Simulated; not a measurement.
# CsEuCl3, PBEsol +U: a self-consistent calculation at fixed positions

Program: an electronic-structure code (development build), plane waves with its own PAW datasets. The cell is strained, with displaced atoms. It was generated, and needn't be a real material.

## Input

Lengths are in Å, energies in eV and positions fractional. Keys for the starting density, mixing and convergence are left out.

```yaml
crystal:
  lattice:
    - [5.615476, 0.047545, 0.025396]
    - [0.047545, 5.604396, 0.016997]
    - [0.025537, 0.017091, 5.661555]
  atoms:
    - { symbol: Cs, position: [0.005189, 0.008421, 0.952525] }
    - { symbol: Eu, position: [0.466354, 0.517053, 0.504013], spin: 7.0 }
    - { symbol: Cl, position: [0.514662, 0.51328, 0.966255] }
    - { symbol: Cl, position: [0.001868, 0.488518, 0.517824] }
    - { symbol: Cl, position: [0.502339, 0.009093, 0.509447] }
kpoints:
  mp_grid: { grid: [3, 3, 3], shift: [0.5, 0.0, 0.5] }
magnetization:
  spin_polarized: true
scf:
  occupations: { method: gaussian, width: 0.098 }
hamiltonian:
  pseudopotentials: { kind: paw }
  xc: pbesol
  hubbard:
    projectors: all-electron-ortho-atomic
    sites: [{ species: Eu, l: f, u_eff: 5.4 }]
    double_counting: amf
basis:
  ecutwfc: 420
```

## Result

- Free energy: -17447.3723 eV per cell, -3489.4745 eV per atom (its zero depends on the PAW datasets)
- Energy extrapolated to zero smearing: -17447.3723 eV per cell
- Valence electrons: 47
- k-points at the start of the run: 14
- Spin: collinear
- Total spin moment of the cell: about 1.0 μB

Electrons near each atom are the smooth valence density's integral over a sphere (radii in Å: Cs 1.40, Eu 1.40, Cl 1.28). The spheres may overlap, only waves up to 11 Å⁻¹ are summed, and the values aren't ionic charges. The spin moments are the program's own, from other spheres that don't overlap.

| Atom | Electrons | Spin moment, μB |
|---|---|---|
| Cs 1 | 6.66 | 0.00 |
| Eu 2 | 14.91 | 0.96 |
| Cl 3 | 6.23 | 0.00 |
| Cl 4 | 6.24 | 0.00 |
| Cl 5 | 6.22 | 0.00 |

Eigenvalues of the Hubbard occupation matrices (spin up; spin down):

- Eu 2 4f: 0.00 0.00 0.00 0.99 0.99 0.99 0.99; 0.00 0.00 0.00 0.00 0.99 0.99 0.99

Long-wave Fourier components of the smooth valence density, as its integral over the cell times exp(-iG·r), in electrons:

| h k l | d, Å | Re | Im |
|---|---|---|---|
| 0 0 1 | 5.661 | -14.0 | 4.50 |
| 1 0 0 | 5.615 | -13.2 | -2.58 |
| 0 1 0 | 5.604 | -13.5 | 0.89 |
| 1 0 1 | 4.005 | 11.5 | 3.11 |
| 1 1 0 | 4.000 | 11.6 | 0.07 |
| 0 1 1 | 3.994 | 11.6 | -0.72 |
| 0 1 -1 | 3.971 | 11.5 | -0.27 |
| 1 0 -1 | 3.969 | 11.4 | 2.51 |
| 1 -1 0 | 3.933 | 11.1 | 4.00 |
| 1 1 1 | 3.284 | 4.87 | -0.67 |
| 1 1 -1 | 3.251 | 4.31 | -3.54 |
| 1 -1 1 | 3.233 | 4.86 | -1.99 |
| 1 -1 -1 | 3.227 | 5.08 | -4.84 |
| 0 0 2 | 2.831 | 20.8 | 1.27 |

This state isn't known to be the ground state.
